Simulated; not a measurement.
# Ir, PBE: a self-consistent calculation at fixed positions

Program: an electronic-structure code (development build), plane waves with its own PAW datasets. The cell matches entry 9012960 of the Crystallography Open Database, at 1.052 times its volume per atom.

## Input

Lengths are in Å, energies in eV and positions fractional. Keys for the starting density, mixing and convergence are left out.

```yaml
crystal:
  lattice:
    - [0.0, 1.948214, 1.948214]
    - [1.948214, 0.0, 1.948214]
    - [1.948214, 1.948214, 0.0]
  atoms:
    - { symbol: Ir, position: [0.0, 0.0, 0.0] }
kpoints:
  mp_grid: { grid: [8, 8, 8], shift: [0.0, 0.0, 0.0] }
magnetization:
  spin_polarized: false
scf:
  occupations: { method: fermi_dirac }
  lower_state_search: "off"
hamiltonian:
  pseudopotentials: { kind: paw }
  xc: pbe
basis:
  ecutwfc: 420
```

## Result

- Free energy: -11935.2613 eV per cell, -11935.2613 eV per atom (its zero depends on the PAW datasets)
- Energy extrapolated to zero smearing: -11935.2345 eV per cell
- Valence electrons: 17
- k-points at the start of the run: 29
- Spin: not polarised

Electrons near each atom are the smooth valence density's integral over a sphere (radii in Å: Ir 1.40). The spheres may overlap, only waves up to 11 Å⁻¹ are summed, and the values aren't ionic charges.

| Atom | Electrons |
|---|---|
| Ir 1 | 16.07 |

Long-wave Fourier components of the smooth valence density, as its integral over the cell times exp(-iG·r), in electrons:

| h k l | d, Å | Re | Im |
|---|---|---|---|
| 0 1 0 | 2.250 | 6.88 | 0.00 |
| 1 0 0 | 2.250 | 6.88 | 0.00 |
| 1 1 1 | 2.250 | 6.88 | 0.00 |
| 0 0 1 | 2.250 | 6.88 | 0.00 |
| 0 1 1 | 1.948 | 5.40 | 0.00 |
| 1 0 1 | 1.948 | 5.40 | 0.00 |
| 1 1 0 | 1.948 | 5.40 | 0.00 |
| 1 1 2 | 1.378 | 2.20 | 0.00 |
| 1 2 1 | 1.378 | 2.20 | 0.00 |
| 1 -1 0 | 1.378 | 2.20 | 0.00 |
| 2 1 1 | 1.378 | 2.20 | 0.00 |
| 0 1 -1 | 1.378 | 2.20 | 0.00 |
| 1 0 -1 | 1.378 | 2.20 | 0.00 |
| 0 1 2 | 1.175 | 1.11 | 0.00 |

This state isn't known to be the ground state.
